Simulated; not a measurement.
# CoN2C2S2, PBEsol: a self-consistent calculation at fixed positions

Program: an electronic-structure code (development build), plane waves with its own PAW datasets. The cell is strained, with displaced atoms. It was generated, and needn't be a real material.

## Input

Lengths are in Å, energies in eV and positions fractional. Keys for the starting density, mixing and convergence are left out.

```yaml
crystal:
  lattice:
    - [-0.040596, 3.727811, 0.065708]
    - [5.349068, -1.921985, -0.052971]
    - [1.767508, -0.123357, -6.022151]
  atoms:
    - { symbol: Co, position: [0.051132, 0.007068, 0.006152] }
    - { symbol: "N", position: [0.868744, 0.716672, 0.84565] }
    - { symbol: "N", position: [0.143055, 0.270256, 0.160452] }
    - { symbol: C, position: [0.755859, 0.528185, 0.778937] }
    - { symbol: C, position: [0.234833, 0.491456, 0.217051] }
    - { symbol: S, position: [0.610373, 0.228342, 0.751767] }
    - { symbol: S, position: [0.383711, 0.742943, 0.265862] }
kpoints:
  mp_grid: { grid: [5, 4, 3], shift: [0.0, 0.5, 0.0] }
magnetization:
  spin_polarized: false
scf:
  occupations: { method: fermi_dirac }
  lower_state_search: "off"
hamiltonian:
  pseudopotentials: { kind: paw }
  xc: pbesol
basis:
  ecutwfc: 420
```

## Result

- Free energy: -8109.2266 eV per cell, -1158.4609 eV per atom (its zero depends on the PAW datasets)
- Energy extrapolated to zero smearing: -8109.1375 eV per cell
- Valence electrons: 47
- k-points at the start of the run: 30
- Spin: not polarised

Electrons near each atom are the smooth valence density's integral over a sphere (radii in Å: Co 1.39, N 1.02, C 1.06, S 1.32). The spheres may overlap, only waves up to 11 Å⁻¹ are summed, and the values aren't ionic charges.

| Atom | Electrons |
|---|---|
| Co 1 | 16.62 |
| N 2 | 5.22 |
| N 3 | 4.98 |
| C 4 | 4.73 |
| C 5 | 4.66 |
| S 6 | 5.58 |
| S 7 | 5.99 |

Long-wave Fourier components of the smooth valence density, as its integral over the cell times exp(-iG·r), in electrons:

| h k l | d, Å | Re | Im |
|---|---|---|---|
| 0 0 1 | 6.013 | 21.4 | -0.69 |
| 0 1 0 | 5.107 | 7.64 | -0.37 |
| 0 1 1 | 4.591 | 13.2 | -0.98 |
| 1 -1 0 | 3.512 | 13.6 | -3.70 |
| 1 0 0 | 3.488 | 13.1 | -4.54 |
| 0 1 -1 | 3.439 | 12.1 | -0.65 |
| 1 -1 -1 | 3.222 | 1.96 | -3.27 |
| 1 0 1 | 3.105 | 2.22 | -4.40 |
| 0 0 2 | 3.006 | 0.79 | -0.39 |
| 0 1 2 | 2.990 | 10.1 | -1.74 |
| 1 0 -1 | 2.936 | 25.9 | -3.30 |
| 1 -1 1 | 2.874 | 25.6 | -4.40 |
| 0 2 1 | 2.636 | 12.2 | -1.78 |
| 1 -2 -1 | 2.554 | 6.80 | -0.88 |

This state isn't known to be the ground state.
